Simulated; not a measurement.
# SbBa2O5FNd, a composed functional: a self-consistent calculation at fixed positions

Program: an electronic-structure code (development build), plane waves with its own PAW datasets. The cell is a crystal's, with a point defect. It was generated, and needn't be a real material.

## Input

Lengths are in Å, energies in eV and positions fractional. Keys for the starting density, mixing and convergence are left out.

```yaml
crystal:
  lattice:
    - [-0.026663, 4.301456, 4.314342]
    - [4.344126, -0.026834, 4.314513]
    - [4.341169, 4.298669, -0.023876]
  atoms:
    - { symbol: Sb, position: [0.04134, 0.007551, 0.95854] }
    - { symbol: Ba, position: [0.261156, 0.272148, 0.210175] }
    - { symbol: Ba, position: [0.786979, 0.729835, 0.770734] }
    - { symbol: O, position: [0.775003, 0.206831, 0.254843] }
    - { symbol: F, position: [0.23773, 0.769461, 0.22302] }
    - { symbol: O, position: [0.228133, 0.775775, 0.749403] }
    - { symbol: O, position: [0.770836, 0.215208, 0.756599] }
    - { symbol: O, position: [0.266416, 0.226385, 0.759247] }
    - { symbol: O, position: [0.737026, 0.775086, 0.216264] }
    - { symbol: Nd, position: [0.523158, 0.502068, 0.507564] }
kpoints:
  mp_grid: { grid: [4, 4, 4], shift: [0.0, 0.5, 0.5] }
magnetization:
  spin_polarized: false
scf:
  occupations: { method: fermi_dirac }
  lower_state_search: standard
hamiltonian:
  pseudopotentials: { kind: paw }
  xc: { exchange: r2scan, correlation: pbe }
total_charge: 1
basis:
  ecutwfc: 500
```

## Result

- Free energy: -29444.1317 eV per cell, -2944.4132 eV per atom (its zero depends on the PAW datasets)
- Energy extrapolated to zero smearing: -29444.0289 eV per cell
- Valence electrons: 85
- k-points at the start of the run: 32
- Spin: not polarised

Electrons near each atom are the smooth valence density's integral over a sphere (radii in Å: Sb 1.40, Ba 1.40, O 0.95, F 0.96, Nd 1.40). The spheres may overlap, only waves up to 11 Å⁻¹ are summed, and the values aren't ionic charges.

| Atom | Electrons |
|---|---|
| Sb 1 | 13.54 |
| Ba 2 | 7.28 |
| Ba 3 | 7.30 |
| O 4 | 5.61 |
| F 5 | 6.79 |
| O 6 | 5.77 |
| O 7 | 5.73 |
| O 8 | 5.75 |
| O 9 | 5.66 |
| Nd 10 | 11.71 |

Long-wave Fourier components of the smooth valence density, as its integral over the cell times exp(-iG·r), in electrons:

| h k l | d, Å | Re | Im |
|---|---|---|---|
| 0 1 0 | 5.014 | 5.97 | 0.59 |
| 1 0 0 | 5.013 | 4.12 | -2.36 |
| 0 0 1 | 5.009 | 6.20 | 2.92 |
| 1 1 1 | 4.972 | 0.26 | 0.89 |
| 0 1 1 | 4.356 | 20.4 | 2.70 |
| 1 1 0 | 4.326 | 20.0 | -2.16 |
| 1 0 1 | 4.313 | 19.1 | -0.94 |
| 1 0 -1 | 3.078 | 13.0 | -6.71 |
| 1 -1 0 | 3.075 | 12.8 | -2.75 |
| 0 1 -1 | 3.063 | 12.1 | -1.16 |
| 1 2 1 | 3.061 | 14.2 | -3.14 |
| 1 1 2 | 3.054 | 11.5 | -0.62 |
| 2 1 1 | 3.046 | 11.3 | -7.65 |
| 1 -1 -1 | 2.630 | -0.96 | -4.02 |

This state isn't known to be the ground state.
